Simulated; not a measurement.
# Tb2As4, PBE: a self-consistent calculation at fixed positions

Program: an electronic-structure code (development build), plane waves with its own PAW datasets. The cell is a known structure type with other elements put in, at an estimated volume. It was generated, and needn't be a real material.

## Input

Lengths are in Å, energies in eV and positions fractional. Keys for the starting density, mixing and convergence are left out.

```yaml
crystal:
  lattice:
    - [1.73869364, 5.21608092, -6.15516644]
    - [3.47738728, 0.0, 0.0]
    - [-1.73869364, 1.73869364, 6.15516644]
  atoms:
    - { symbol: Tb, position: [0.0, 0.0, 0.0], spin: 6.0 }
    - { symbol: Tb, position: [0.5, 0.0, 0.5], spin: 6.0 }
    - { symbol: As, position: [0.3335, 0.333, 0.9995], spin: 0.0 }
    - { symbol: As, position: [0.8335, 0.333, 0.4995], spin: 0.0 }
    - { symbol: As, position: [0.1665, 0.667, 0.5005], spin: 0.0 }
    - { symbol: As, position: [0.6665, 0.667, 0.0005], spin: 0.0 }
kpoints:
  mp_grid: { grid: [3, 5, 4], shift: [0.5, 0.0, 0.5] }
magnetization:
  spin_polarized: true
scf:
  occupations: { method: gaussian, width: 0.0575 }
hamiltonian:
  pseudopotentials: { kind: paw }
  xc: pbe
basis:
  ecutwfc: 420
```

## Result

- Free energy: -39313.6654 eV per cell, -6552.2776 eV per atom (its zero depends on the PAW datasets)
- Energy extrapolated to zero smearing: -39313.6562 eV per cell
- Valence electrons: 98
- k-points at the start of the run: 30 (the crystal's symmetry wasn't imposed)
- Spin: collinear
- Total spin moment of the cell: about 11.7 μB

Electrons near each atom are the smooth valence density's integral over a sphere (radii in Å: Tb 1.40, As 1.40). The spheres may overlap, only waves up to 11 Å⁻¹ are summed, and the values aren't ionic charges. The spin moments are the program's own, from other spheres that don't overlap.

| Atom | Electrons | Spin moment, μB |
|---|---|---|
| Tb 1 | 16.72 | 5.89 |
| Tb 2 | 16.72 | 5.89 |
| As 3 | 13.75 | -0.07 |
| As 4 | 13.75 | -0.07 |
| As 5 | 13.75 | -0.07 |
| As 6 | 13.75 | -0.07 |

Long-wave Fourier components of the smooth valence density, as its integral over the cell times exp(-iG·r), in electrons:

| h k l | d, Å | Re | Im |
|---|---|---|---|
| 1 0 -1 | 6.155 | 5.70 | 0.00 |
| 0 1 0 | 3.346 | 3.45 | 0.00 |
| 1 1 -1 | 3.346 | 3.46 | 0.00 |
| 2 0 0 | 3.346 | 3.40 | 0.00 |
| 1 0 1 | 3.346 | 3.40 | 0.00 |
| 2 0 -2 | 3.078 | 3.30 | 0.00 |
| 1 -1 -1 | 2.653 | 57.4 | 0.00 |
| 2 1 -2 | 2.653 | 57.4 | 0.00 |
| 3 0 -1 | 2.653 | 57.4 | 0.00 |
| 0 0 2 | 2.653 | 57.4 | 0.00 |
| 1 -1 1 | 2.459 | 53.7 | 0.00 |
| 2 1 0 | 2.459 | 53.7 | 0.00 |
| 2 -1 0 | 2.283 | 1.74 | 0.00 |
| 3 1 -1 | 2.283 | 1.74 | 0.00 |

This state isn't known to be the ground state. An open f shell has many self-consistent states, and a run often ends in a higher one.
